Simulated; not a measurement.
# Cs4Au4, r2SCAN: a self-consistent calculation at fixed positions

Program: an electronic-structure code (development build), plane waves with its own PAW datasets. The cell is strained, with displaced atoms. It was generated, and needn't be a real material.

## Input

Lengths are in Å, energies in eV and positions fractional. Keys for the starting density, mixing and convergence are left out.

```yaml
crystal:
  lattice:
    - [8.771375, 4.446245, 0.115176]
    - [0.038284, 8.815922, 0.136006]
    - [0.023587, 0.068003, 4.436719]
  atoms:
    - { symbol: Cs, position: [0.208726, 0.144766, 0.424167] }
    - { symbol: Cs, position: [0.285478, 0.612955, 0.498768] }
    - { symbol: Cs, position: [0.752081, 0.32652, 0.452836] }
    - { symbol: Cs, position: [0.80677, 0.821778, 0.507622] }
    - { symbol: Au, position: [0.970969, 0.003588, 0.05924] }
    - { symbol: Au, position: [0.000793, 0.545493, 0.935792] }
    - { symbol: Au, position: [0.506883, 0.232127, 0.039174] }
    - { symbol: Au, position: [0.568156, 0.731267, 0.950364] }
kpoints:
  mp_grid: { grid: [2, 3, 4], shift: [0.0, 0.5, 0.0] }
magnetization:
  spin_polarized: false
scf:
  occupations: { method: fermi_dirac }
  lower_state_search: "off"
hamiltonian:
  pseudopotentials: { kind: paw }
  xc: r2scan
basis:
  ecutwfc: 500
```

## Result

- Free energy: -75399.6499 eV per cell, -9424.9562 eV per atom (its zero depends on the PAW datasets)
- Energy extrapolated to zero smearing: -75399.6499 eV per cell
- Valence electrons: 112
- k-points at the start of the run: 14
- Spin: not polarised

Electrons near each atom are the smooth valence density's integral over a sphere (radii in Å: Cs 1.40, Au 1.40). The spheres may overlap, only waves up to 11 Å⁻¹ are summed, and the values aren't ionic charges.

| Atom | Electrons |
|---|---|
| Cs 1 | 6.67 |
| Cs 2 | 6.67 |
| Cs 3 | 6.68 |
| Cs 4 | 6.71 |
| Au 5 | 17.82 |
| Au 6 | 17.82 |
| Au 7 | 17.78 |
| Au 8 | 17.77 |

Long-wave Fourier components of the smooth valence density, as its integral over the cell times exp(-iG·r), in electrons:

| h k l | d, Å | Re | Im |
|---|---|---|---|
| 1 0 0 | 8.752 | 4.32 | 11.5 |
| 1 1 0 | 7.898 | -3.30 | 9.12 |
| 0 1 0 | 7.845 | -0.67 | 3.70 |
| 2 1 0 | 4.884 | 5.48 | 5.52 |
| 1 -1 0 | 4.846 | 9.22 | -2.45 |
| 0 0 1 | 4.435 | 37.6 | -2.29 |
| 1 2 0 | 4.406 | 38.3 | -10.6 |
| 2 0 0 | 4.376 | 36.4 | -4.40 |
| 1 0 1 | 3.973 | -3.34 | 7.85 |
| 2 2 0 | 3.949 | 2.11 | 3.30 |
| 1 0 -1 | 3.939 | -0.05 | 8.78 |
| 0 2 0 | 3.922 | -7.37 | -16.5 |
| 1 1 1 | 3.921 | -1.95 | -5.68 |
| 0 1 1 | 3.899 | -10.9 | -8.94 |

This state isn't known to be the ground state.
